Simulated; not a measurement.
# Er2Rh4, PBE: a self-consistent calculation at fixed positions

Program: an electronic-structure code (development build), plane waves with its own PAW datasets. The cell is strained, with displaced atoms. It was generated, and needn't be a real material.

## Input

Lengths are in Å, energies in eV and positions fractional. Keys for the starting density, mixing and convergence are left out.

```yaml
crystal:
  lattice:
    - [0.000525, 3.796425, 3.772122]
    - [3.765066, 0.026736, 3.745912]
    - [3.790929, 3.796078, 0.000873]
  atoms:
    - { symbol: Er, position: [0.010026, 0.99831, 0.98975] }
    - { symbol: Er, position: [0.211229, 0.275131, 0.234505] }
    - { symbol: Rh, position: [0.591045, 0.624557, 0.640643] }
    - { symbol: Rh, position: [0.14955, 0.61503, 0.649378] }
    - { symbol: Rh, position: [0.638744, 0.606504, 0.143068] }
    - { symbol: Rh, position: [0.654696, 0.115721, 0.592432] }
kpoints:
  mp_grid: { grid: [4, 4, 4], shift: [0.5, 0.0, 0.5] }
magnetization:
  spin_polarized: false
scf:
  occupations: { method: fermi_dirac }
  lower_state_search: "off"
hamiltonian:
  pseudopotentials: { kind: paw }
  xc: pbe
basis:
  ecutwfc: 420
```

## Result

- Free energy: -49786.7603 eV per cell, -8297.7934 eV per atom (its zero depends on the PAW datasets)
- Energy extrapolated to zero smearing: -49786.1458 eV per cell
- Valence electrons: 112
- k-points at the start of the run: 32
- Spin: not polarised

Electrons near each atom are the smooth valence density's integral over a sphere (radii in Å: Er 1.40, Rh 1.40). The spheres may overlap, only waves up to 11 Å⁻¹ are summed, and the values aren't ionic charges.

| Atom | Electrons |
|---|---|
| Er 1 | 20.07 |
| Er 2 | 20.12 |
| Rh 3 | 16.42 |
| Rh 4 | 16.45 |
| Rh 5 | 16.38 |
| Rh 6 | 16.36 |

Long-wave Fourier components of the smooth valence density, as the integral over the cell of the density times exp(-iG·r), in electrons:

| h k l | d, Å | Re | Im |
|---|---|---|---|
| 1 1 1 | 4.367 | -7.99 | 2.20 |
| 1 0 0 | 4.367 | 2.12 | -0.25 |
| 0 0 1 | 4.366 | -0.14 | 1.81 |
| 0 1 0 | 4.326 | -5.38 | 0.65 |
| 1 0 1 | 3.783 | 8.95 | -6.28 |
| 0 1 1 | 3.778 | -5.69 | 1.93 |
| 1 1 0 | 3.758 | 5.86 | -2.13 |
| 1 1 2 | 2.682 | 25.3 | 5.40 |
| 2 1 1 | 2.676 | 26.6 | 2.79 |
| 1 0 -1 | 2.673 | 25.2 | -0.72 |
| 1 -1 0 | 2.664 | 25.6 | 8.73 |
| 0 1 -1 | 2.657 | 26.2 | -1.87 |
| 1 2 1 | 2.655 | 26.5 | -3.22 |
| 2 1 2 | 2.287 | 24.1 | -24.0 |

This state isn't known to be the ground state. Spin polarisation was switched off, and a magnetic state may lie much lower.
